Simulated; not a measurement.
# NiCr2S4, PBE: a self-consistent calculation at fixed positions

Program: an electronic-structure code (development build), plane waves with its own PAW datasets. The cell is disordered. It was generated, and needn't be a real material.

## Input

Lengths are in Å, energies in eV and positions fractional. Keys for the starting density, mixing and convergence are left out.

```yaml
crystal:
  lattice:
    - [4.362955, 0.555141, 0.522041]
    - [0.83819, 5.107526, -0.177675]
    - [-0.076175, 0.204286, 5.327148]
  atoms:
    - { symbol: Ni, position: [0.961575, 0.726126, 0.703167] }
    - { symbol: Cr, position: [0.785291, 0.130238, 0.06884] }
    - { symbol: Cr, position: [0.166952, 0.19464, 0.519601] }
    - { symbol: S, position: [0.58812, 0.462229, 0.482645] }
    - { symbol: S, position: [0.214966, 0.382015, 0.998047] }
    - { symbol: S, position: [0.197472, 0.752836, 0.266629] }
    - { symbol: S, position: [0.396536, 0.896994, 0.88259] }
kpoints:
  mp_grid: { grid: [4, 4, 4], shift: [0.5, 0.0, 0.5] }
magnetization:
  spin_polarized: false
scf:
  occupations: { method: cold, width: 0.0189 }
  lower_state_search: "off"
hamiltonian:
  pseudopotentials: { kind: paw }
  xc: pbe
basis:
  ecutwfc: 420
```

## Result

- Free energy: -16199.2527 eV per cell, -2314.1790 eV per atom (its zero depends on the PAW datasets)
- Energy extrapolated to zero smearing: -16199.2529 eV per cell
- Valence electrons: 70
- k-points at the start of the run: 32
- Spin: not polarised

Electrons near each atom are the smooth valence density's integral over a sphere (radii in Å: Ni 1.38, Cr 1.40, S 1.32). The spheres may overlap, only waves up to 11 Å⁻¹ are summed, and the values aren't ionic charges.

| Atom | Electrons |
|---|---|
| Ni 1 | 17.40 |
| Cr 2 | 13.01 |
| Cr 3 | 12.98 |
| S 4 | 5.23 |
| S 5 | 5.31 |
| S 6 | 5.40 |
| S 7 | 5.35 |

Long-wave Fourier components of the smooth valence density, as the integral over the cell of the density times exp(-iG·r), in electrons:

| h k l | d, Å | Re | Im |
|---|---|---|---|
| 0 0 1 | 5.298 | -2.87 | 10.1 |
| 0 1 0 | 4.971 | 5.78 | -0.83 |
| 1 0 0 | 4.226 | 18.7 | -2.78 |
| 1 1 0 | 3.786 | -0.48 | 9.65 |
| 0 1 -1 | 3.681 | 20.4 | 0.87 |
| 0 1 1 | 3.571 | -7.68 | -4.31 |
| 1 0 1 | 3.502 | -5.14 | 21.6 |
| 1 1 1 | 3.200 | 2.62 | -4.39 |
| 1 0 -1 | 3.136 | -6.05 | 0.24 |
| 1 1 -1 | 2.973 | 16.3 | 20.1 |
| 1 -1 0 | 2.849 | 3.35 | -4.67 |
| 0 0 2 | 2.649 | 5.33 | -12.8 |
| 1 -1 1 | 2.613 | -0.56 | 16.1 |
| 0 2 0 | 2.486 | -18.1 | -12.6 |

This state isn't known to be the ground state. Spin polarisation was switched off, and a magnetic state may lie much lower.
